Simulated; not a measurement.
# Li2ZrSiO6, r2SCAN: a self-consistent calculation at fixed positions

Program: an electronic-structure code (development build), plane waves with its own PAW datasets. The cell is a known structure type with other elements put in, at an estimated volume. It was generated, and needn't be a real material.

## Input

Lengths are in Å, energies in eV and positions fractional. Keys for the starting density, mixing and convergence are left out.

```yaml
crystal:
  lattice:
    - [4.952784, 0.0, 0.0]
    - [-2.476392, 4.289243, 0.0]
    - [-2.476392, 1.429748, 4.420034]
  atoms:
    - { symbol: Li, position: [0.29, 0.71, 0.87] }
    - { symbol: Li, position: [0.76, 0.24, 0.28] }
    - { symbol: Zr, position: [0.993, 0.007, 0.979] }
    - { symbol: Si, position: [0.5, 0.5, 0.5] }
    - { symbol: O, position: [0.126, 0.278, 0.231] }
    - { symbol: O, position: [0.722, 0.617, 0.231] }
    - { symbol: O, position: [0.383, 0.874, 0.231] }
    - { symbol: O, position: [0.228, 0.386, 0.728] }
    - { symbol: O, position: [0.614, 0.114, 0.728] }
    - { symbol: O, position: [0.886, 0.772, 0.728] }
kpoints:
  mp_grid: { grid: [5, 5, 4], shift: [0.0, 0.0, 0.0] }
magnetization:
  spin_polarized: false
scf:
  occupations: { method: cold, width: 0.0601 }
  lower_state_search: "off"
hamiltonian:
  pseudopotentials: { kind: paw }
  xc: r2scan
basis:
  ecutwfc: 500
```

## Result

- Free energy: -8660.7424 eV per cell, -866.0742 eV per atom (its zero depends on the PAW datasets)
- Energy extrapolated to zero smearing: -8660.7419 eV per cell
- Valence electrons: 58
- k-points at the start of the run: 51
- Spin: not polarised

Electrons near each atom are the smooth valence density's integral over a sphere (radii in Å: Li 1.40, Zr 1.40, Si 1.40, O 0.95). The spheres may overlap, only waves up to 11 Å⁻¹ are summed, and the values aren't ionic charges.

| Atom | Electrons |
|---|---|
| Li 1 | 3.98 |
| Li 2 | 3.99 |
| Zr 3 | 11.52 |
| Si 4 | 4.55 |
| O 5 | 5.75 |
| O 6 | 5.75 |
| O 7 | 5.75 |
| O 8 | 5.79 |
| O 9 | 5.79 |
| O 10 | 5.79 |

Long-wave Fourier components of the smooth valence density, as its integral over the cell times exp(-iG·r), in electrons:

| h k l | d, Å | Re | Im |
|---|---|---|---|
| 0 0 1 | 4.420 | 7.04 | 0.50 |
| 0 1 0 | 4.081 | 5.29 | 0.01 |
| 1 0 0 | 4.081 | 5.29 | 0.00 |
| 1 -1 -1 | 4.081 | 5.29 | 0.00 |
| 1 0 -1 | 3.601 | 7.80 | -4.08 |
| 1 -1 0 | 3.601 | 7.80 | 4.08 |
| 0 1 1 | 3.601 | 7.80 | 4.08 |
| 0 1 -1 | 2.623 | 5.00 | -0.03 |
| 1 0 1 | 2.623 | 5.00 | 0.04 |
| 1 -1 -2 | 2.623 | 5.00 | -0.04 |
| 1 1 0 | 2.476 | -2.62 | 0.28 |
| 2 -1 -1 | 2.476 | -2.62 | -0.28 |
| 1 -2 -1 | 2.476 | -2.62 | 0.28 |
| 0 1 2 | 2.256 | 2.97 | 1.69 |

This state isn't known to be the ground state.
